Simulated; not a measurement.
# Y2Mn4, r2SCANh: a self-consistent calculation at fixed positions

Program: an electronic-structure code (development build), plane waves with its own PAW datasets. The cell matches entry 1538709 of the Crystallography Open Database, at 0.957 times its volume per atom.

## Input

Lengths are in Å, energies in eV and positions fractional. Keys for the starting density, mixing and convergence are left out.

```yaml
crystal:
  lattice:
    - [0.0, 3.774025, 3.774025]
    - [3.774025, 0.0, 3.774025]
    - [3.774025, 3.774025, 0.0]
  atoms:
    - { symbol: "Y", position: [0.0, 0.0, 0.0], spin: 0.0 }
    - { symbol: "Y", position: [0.25, 0.25, 0.25], spin: 0.0 }
    - { symbol: Mn, position: [0.625, 0.625, 0.625], spin: -4.5 }
    - { symbol: Mn, position: [0.125, 0.625, 0.625], spin: -4.5 }
    - { symbol: Mn, position: [0.625, 0.625, 0.125], spin: -4.5 }
    - { symbol: Mn, position: [0.625, 0.125, 0.625], spin: 4.5 }
kpoints:
  mp_grid: { grid: [3, 3, 3], shift: [0, 0, 0] }
magnetization:
  spin_polarized: true
scf:
  occupations: { method: fermi_dirac }
hamiltonian:
  pseudopotentials: { kind: paw }
  xc: r2scanh
basis:
  ecutwfc: 500
```

## Result

The hybrid ran on the mesh above. Its free energy and density were then corrected to a 4×4×4 mesh, by adding the change that an r2SCAN run showed between the two meshes.

- Free energy: -23332.3326 eV per cell, -3888.7221 eV per atom (its zero depends on the PAW datasets)
- Valence electrons: 82
- Spin: collinear
- Total spin moment of the cell: about 0.0 μB

Electrons near each atom are the smooth valence density's integral over a sphere (radii in Å: Y 1.40, Mn 1.40). The spheres may overlap, only waves up to 11 Å⁻¹ are summed, and the values aren't ionic charges. The spin moments are the program's own, from other spheres that don't overlap.

| Atom | Electrons | Spin moment, μB |
|---|---|---|
| Y 1 | 9.03 | 0.00 |
| Y 2 | 9.03 | 0.00 |
| Mn 3 | 14.38 | -3.83 |
| Mn 4 | 14.38 | 3.83 |
| Mn 5 | 14.38 | -3.83 |
| Mn 6 | 14.39 | 3.83 |

Long-wave Fourier components of the smooth valence density, as its integral over the cell times exp(-iG·r), in electrons:

| h k l | d, Å | Re | Im |
|---|---|---|---|
| 0 1 0 | 4.358 | -10.1 | 10.1 |
| 1 0 0 | 4.358 | -10.1 | 10.1 |
| 0 0 1 | 4.358 | -10.1 | 10.1 |
| 1 1 1 | 4.358 | -10.1 | -10.1 |
| 1 -1 0 | 2.669 | 9.07 | 0.00 |
| 0 1 -1 | 2.669 | 9.00 | 0.00 |
| 1 0 -1 | 2.669 | 9.00 | 0.00 |
| 1 1 2 | 2.669 | 9.07 | 0.00 |
| 1 2 1 | 2.669 | 9.00 | 0.00 |
| 2 1 1 | 2.669 | 9.00 | 0.00 |
| 0 2 1 | 2.276 | 15.5 | 15.5 |
| 2 0 1 | 2.276 | 15.5 | 15.5 |
| 1 1 -1 | 2.276 | 15.5 | -15.5 |
| 1 2 0 | 2.276 | 15.5 | 15.5 |

This state isn't known to be the ground state.
